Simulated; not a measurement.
# TmO2As2, PBE with spin-orbit coupling: a self-consistent calculation at fixed positions

Program: an electronic-structure code (development build), plane waves with its own PAW datasets. The cell is a known structure type with other elements put in, at an estimated volume. It was generated, and needn't be a real material.

## Input

Lengths are in Å, energies in eV and positions fractional. Keys for the starting density, mixing and convergence are left out.

```yaml
crystal:
  lattice:
    - [4.650068, 0.0, 0.0]
    - [-2.325034, 4.027085, 0.0]
    - [-2.325034, 1.342362, 5.782922]
  atoms:
    - { symbol: Tm, position: [0.0, 0.0, 0.0], spin: 2, spin_axis: [1.0, 0.0, 0.0] }
    - { symbol: O, position: [0.122, 0.878, 0.366] }
    - { symbol: O, position: [0.878, 0.122, 0.634] }
    - { symbol: As, position: [0.294, 0.706, 0.882] }
    - { symbol: As, position: [0.706, 0.294, 0.118] }
kpoints:
  mp_grid: { grid: [5, 5, 3], shift: [0.0, 0.0, 0.5] }
magnetization:
  noncollinear: true
  spin_orbit: true
scf:
  occupations: { method: gaussian, width: 0.0103 }
hamiltonian:
  pseudopotentials: { kind: paw_fr }
  xc: pbe
basis:
  ecutwfc: 420
```

## Result

- Free energy: -23769.1613 eV per cell, -4753.8323 eV per atom (its zero depends on the PAW datasets)
- Energy extrapolated to zero smearing: -23769.1611 eV per cell
- Valence electrons: 65
- k-points at the start of the run: 38
- Spin: spinor wavefunctions
- Total spin moment of the cell: about (2.0, 1.5, -0.3) μB

Electrons near each atom are the smooth valence density's integral over a sphere (radii in Å: Tm 1.40, O 0.95, As 1.40). The spheres may overlap, only waves up to 11 Å⁻¹ are summed, and the values aren't ionic charges. The spin moments are the program's own, under a smooth weight round each atom that overlaps its neighbours', so an atom can show some of a neighbour's spin and they needn't add up to the total.

| Atom | Electrons | Spin moment (x, y, z), μB |
|---|---|---|
| Tm 1 | 21.24 | 1.02, 0.77, -0.15 |
| O 2 | 5.35 | 0.47, 0.36, -0.09 |
| O 3 | 5.35 | 0.47, 0.36, -0.09 |
| As 4 | 13.74 | 0.00, 0.00, 0.00 |
| As 5 | 13.74 | 0.00, 0.00, 0.00 |

Long-wave Fourier components of the smooth valence density, as its integral over the cell times exp(-iG·r), in electrons:

| h k l | d, Å | Re | Im |
|---|---|---|---|
| 0 0 1 | 5.783 | 32.0 | 0.00 |
| 0 1 0 | 3.923 | 18.9 | 0.00 |
| 1 0 0 | 3.923 | 18.9 | 0.00 |
| 1 -1 -1 | 3.923 | 18.9 | 0.00 |
| 0 1 1 | 3.653 | -1.16 | 0.00 |
| 1 0 -1 | 3.653 | -1.16 | 0.00 |
| 1 -1 0 | 3.653 | -1.16 | 0.00 |
| 0 1 -1 | 2.951 | 15.7 | 0.00 |
| 1 0 1 | 2.951 | 15.7 | 0.00 |
| 1 -1 -2 | 2.951 | 15.7 | 0.00 |
| 0 0 2 | 2.892 | 16.3 | 0.00 |
| 0 1 2 | 2.629 | -9.72 | 0.00 |
| 1 0 -2 | 2.629 | -9.72 | 0.00 |
| 1 -1 1 | 2.629 | -9.71 | 0.00 |

This state isn't known to be the ground state. An open f shell has many self-consistent states, and a run often ends in a higher one.
